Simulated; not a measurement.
# Zn3O8Cd2, r2SCAN: a self-consistent calculation at fixed positions

Program: an electronic-structure code (development build), plane waves with its own PAW datasets. The cell is a known structure type with other elements put in, then strained and with its atoms displaced. It was generated, and needn't be a real material.

## Input

Lengths are in Å, energies in eV and positions fractional. Keys for the starting density, mixing and convergence are left out.

```yaml
crystal:
  lattice:
    - [0.004796, 5.862663, -0.019392]
    - [5.44622, -2.92687, -0.008952]
    - [1.677102, 0.016882, -4.730781]
  atoms:
    - { symbol: Zn, position: [0.266825, 0.000992, 0.996357] }
    - { symbol: Zn, position: [0.729402, 0.991242, 0.999795] }
    - { symbol: O, position: [0.075931, 0.169258, 0.104245] }
    - { symbol: O, position: [0.910459, 0.830824, 0.903205] }
    - { symbol: Zn, position: [0.993644, 0.991495, 0.51098] }
    - { symbol: O, position: [0.323471, 0.186112, 0.613617] }
    - { symbol: O, position: [0.133093, 0.815346, 0.392811] }
    - { symbol: O, position: [0.67047, 0.816494, 0.391411] }
    - { symbol: O, position: [0.844374, 0.169199, 0.61154] }
    - { symbol: Cd, position: [0.713655, 0.432605, 0.335918] }
    - { symbol: Cd, position: [0.275863, 0.551906, 0.666153] }
    - { symbol: O, position: [0.599901, 0.192553, 0.067254] }
    - { symbol: O, position: [0.405036, 0.802073, 0.930068] }
kpoints:
  mp_grid: { grid: [4, 4, 4], shift: [0.0, 0.5, 0.5] }
magnetization:
  spin_polarized: false
scf:
  occupations: { method: fermi_dirac, width: 0.0962 }
  lower_state_search: "off"
hamiltonian:
  pseudopotentials: { kind: paw }
  xc: r2scan
basis:
  ecutwfc: 500
```

## Result

- Free energy: -31047.7047 eV per cell, -2388.2850 eV per atom (its zero depends on the PAW datasets)
- Energy extrapolated to zero smearing: -31047.5091 eV per cell
- Valence electrons: 124
- k-points at the start of the run: 32
- Spin: not polarised

Electrons near each atom are the smooth valence density's integral over a sphere (radii in Å: Zn 1.40, O 0.95, Cd 1.40). The spheres may overlap, only waves up to 11 Å⁻¹ are summed, and the values aren't ionic charges.

| Atom | Electrons |
|---|---|
| Zn 1 | 12.89 |
| Zn 2 | 13.23 |
| O 3 | 5.61 |
| O 4 | 5.67 |
| Zn 5 | 13.06 |
| O 6 | 5.65 |
| O 7 | 5.62 |
| O 8 | 5.62 |
| O 9 | 5.64 |
| Cd 10 | 18.58 |
| Cd 11 | 18.57 |
| O 12 | 5.66 |
| O 13 | 5.66 |

Long-wave Fourier components of the smooth valence density, as its integral over the cell times exp(-iG·r), in electrons:

| h k l | d, Å | Re | Im |
|---|---|---|---|
| 0 1 0 | 5.129 | 17.3 | -0.23 |
| 1 -1 0 | 5.091 | 4.84 | 0.73 |
| 1 0 0 | 5.088 | 3.31 | 1.06 |
| 0 0 1 | 4.725 | -5.03 | 1.16 |
| 0 1 1 | 4.266 | 17.8 | 1.09 |
| 1 0 1 | 3.807 | 16.2 | 0.56 |
| 1 -1 -1 | 3.782 | 15.7 | -0.39 |
| 1 -1 1 | 3.214 | -33.0 | 1.57 |
| 1 0 -1 | 3.197 | -33.2 | -0.98 |
| 0 1 -1 | 3.006 | 27.6 | 0.03 |
| 1 -2 0 | 2.955 | 22.9 | -1.06 |
| 1 1 0 | 2.953 | 22.0 | 2.74 |
| 2 -1 0 | 2.931 | 19.1 | -0.18 |
| 1 1 1 | 2.921 | -35.4 | -2.97 |

This state isn't known to be the ground state.
